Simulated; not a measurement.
# Ti2Ho4O6, r2SCAN +U: a self-consistent calculation at fixed positions

Program: an electronic-structure code (development build), plane waves with its own PAW datasets. The cell is a known structure type with other elements put in, at an estimated volume. It was generated, and needn't be a real material.

## Input

Lengths are in Å, energies in eV and positions fractional. Keys for the starting density, mixing and convergence are left out.

```yaml
crystal:
  lattice:
    - [2.78437161, 4.81753483, 0.0]
    - [2.78437161, -4.81753483, 0.0]
    - [1.88226463, 0.0, -5.3530143]
  atoms:
    - { symbol: Ti, position: [0.1663, 0.8337, 0.0] }
    - { symbol: Ti, position: [0.8337, 0.1663, 0.0] }
    - { symbol: Ho, position: [0.5, 0.5, 0.0] }
    - { symbol: Ho, position: [0.0, 0.0, 0.5] }
    - { symbol: Ho, position: [0.656, 0.344, 0.5] }
    - { symbol: Ho, position: [0.344, 0.656, 0.5] }
    - { symbol: O, position: [0.2178, 0.2178, 0.7747] }
    - { symbol: O, position: [0.7822, 0.7822, 0.2253] }
    - { symbol: O, position: [0.5757, 0.9317, 0.7763] }
    - { symbol: O, position: [0.0683, 0.4243, 0.2237] }
    - { symbol: O, position: [0.4243, 0.0683, 0.2237] }
    - { symbol: O, position: [0.9317, 0.5757, 0.7763] }
kpoints:
  mp_grid: { grid: [4, 4, 4], shift: [0.5, 0.5, 0.5] }
magnetization:
  spin_polarized: false
scf:
  occupations: { method: fermi_dirac }
hamiltonian:
  pseudopotentials: { kind: paw }
  xc: r2scan
  hubbard:
    projectors: all-electron-ortho-atomic
    sites: [{ species: Ti, l: d, u_eff: 3.05 }]
basis:
  ecutwfc: 500
```

## Result

- Free energy: -53745.7785 eV per cell, -4478.8149 eV per atom (its zero depends on the PAW datasets)
- Energy extrapolated to zero smearing: -53745.1590 eV per cell
- Valence electrons: 144
- k-points at the start of the run: 20
- Spin: not polarised

Electrons near each atom are the smooth valence density's integral over a sphere (radii in Å: Ti 1.40, Ho 1.40, O 0.95). The spheres may overlap, only waves up to 11 Å⁻¹ are summed, and the values aren't ionic charges.

| Atom | Electrons |
|---|---|
| Ti 1 | 11.14 |
| Ti 2 | 11.14 |
| Ho 3 | 19.36 |
| Ho 4 | 19.32 |
| Ho 5 | 19.30 |
| Ho 6 | 19.30 |
| O 7 | 5.80 |
| O 8 | 5.80 |
| O 9 | 5.77 |
| O 10 | 5.77 |
| O 11 | 5.77 |
| O 12 | 5.77 |

Eigenvalues of the Hubbard occupation matrices (for one spin):

- Ti 1 3d: 0.16 0.16 0.19 0.20 0.57
- Ti 2 3d: 0.16 0.16 0.19 0.20 0.57

Long-wave Fourier components of the smooth valence density, as its integral over the cell times exp(-iG·r), in electrons:

| h k l | d, Å | Re | Im |
|---|---|---|---|
| 0 0 1 | 5.353 | -10.7 | 0.00 |
| 1 -1 0 | 4.817 | 9.51 | 0.00 |
| 0 1 0 | 4.612 | -7.24 | 0.00 |
| 1 0 0 | 4.612 | -7.24 | 0.00 |
| 0 1 1 | 4.141 | -4.05 | 0.00 |
| 1 0 1 | 4.141 | -4.05 | 0.00 |
| 1 -1 1 | 3.581 | 2.85 | 0.00 |
| 1 -1 -1 | 3.581 | 2.85 | 0.00 |
| 0 1 -1 | 3.079 | -5.47 | 0.00 |
| 1 0 -1 | 3.079 | -5.47 | 0.00 |
| 1 1 1 | 2.746 | -13.4 | 0.00 |
| 1 -2 0 | 2.740 | 12.6 | 0.00 |
| 2 -1 0 | 2.740 | 12.6 | 0.00 |
| 0 1 2 | 2.678 | -9.02 | 0.00 |

This state isn't known to be the ground state.
